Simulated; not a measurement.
# ZnCl6K2, LDA +U: a self-consistent calculation at fixed positions

Program: an electronic-structure code (development build), plane waves with its own PAW datasets. The cell is a known structure type with other elements put in, then strained and with its atoms displaced. It was generated, and needn't be a real material.

## Input

Lengths are in Å, energies in eV and positions fractional. Keys for the starting density, mixing and convergence are left out.

```yaml
crystal:
  lattice:
    - [0.026412, 5.066098, 4.98746]
    - [5.130896, -0.019087, 5.032959]
    - [5.101495, 5.082196, 0.010314]
  atoms:
    - { symbol: Zn, position: [0.99831, 0.045942, 0.981998] }
    - { symbol: Cl, position: [0.750977, 0.237338, 0.744232] }
    - { symbol: Cl, position: [0.8503, 0.233629, 0.199179] }
    - { symbol: Cl, position: [0.196471, 0.783188, 0.270902] }
    - { symbol: Cl, position: [0.248938, 0.768064, 0.788971] }
    - { symbol: Cl, position: [0.733201, 0.772263, 0.241935] }
    - { symbol: Cl, position: [0.232426, 0.17551, 0.788901] }
    - { symbol: K, position: [0.748878, 0.721555, 0.783644] }
    - { symbol: K, position: [0.255034, 0.251262, 0.304994] }
kpoints:
  mp_grid: { grid: [3, 3, 3], shift: [0.5, 0.5, 0.0] }
magnetization:
  spin_polarized: false
scf:
  occupations: { method: fermi_dirac, width: 0.0147 }
  lower_state_search: "off"
hamiltonian:
  pseudopotentials: { kind: paw }
  xc: lda
  hubbard:
    projectors: all-electron-ortho-atomic
    sites: [{ species: Zn, l: d, u_eff: 6.04 }]
total_charge: 2
basis:
  ecutwfc: 420
```

## Result

- Free energy: -12511.0971 eV per cell, -1390.1219 eV per atom (its zero depends on the PAW datasets)
- Energy extrapolated to zero smearing: -12511.0843 eV per cell
- Valence electrons: 70
- k-points at the start of the run: 14
- Spin: not polarised

Electrons near each atom are the smooth valence density's integral over a sphere (radii in Å: Zn 1.40, Cl 1.28, K 1.40). The spheres may overlap, only waves up to 11 Å⁻¹ are summed, and the values aren't ionic charges.

| Atom | Electrons |
|---|---|
| Zn 1 | 12.17 |
| Cl 2 | 5.90 |
| Cl 3 | 6.03 |
| Cl 4 | 5.88 |
| Cl 5 | 5.88 |
| Cl 6 | 5.82 |
| Cl 7 | 6.31 |
| K 8 | 7.74 |
| K 9 | 7.75 |

Eigenvalues of the Hubbard occupation matrices (for one spin):

- Zn 1 3d: 0.97 0.99 1.00 1.00 1.00

Long-wave Fourier components of the smooth valence density, as its integral over the cell times exp(-iG·r), in electrons:

| h k l | d, Å | Re | Im |
|---|---|---|---|
| 0 1 0 | 5.883 | 15.1 | -2.69 |
| 1 1 1 | 5.853 | 14.9 | -2.17 |
| 0 0 1 | 5.838 | 13.5 | 1.49 |
| 1 0 0 | 5.812 | 15.7 | -0.65 |
| 0 1 1 | 5.103 | 7.81 | 0.07 |
| 1 0 1 | 5.084 | 7.19 | 1.17 |
| 1 1 0 | 5.005 | 6.90 | -8.79 |
| 1 -1 0 | 3.602 | 13.1 | 1.59 |
| 1 1 2 | 3.600 | 11.4 | -3.22 |
| 1 2 1 | 3.593 | 12.5 | -5.65 |
| 0 1 -1 | 3.579 | 11.7 | -1.63 |
| 2 1 1 | 3.554 | 10.7 | -12.5 |
| 1 0 -1 | 3.554 | 13.5 | 4.46 |
| 0 2 1 | 3.082 | 12.3 | -3.97 |

This state isn't known to be the ground state.
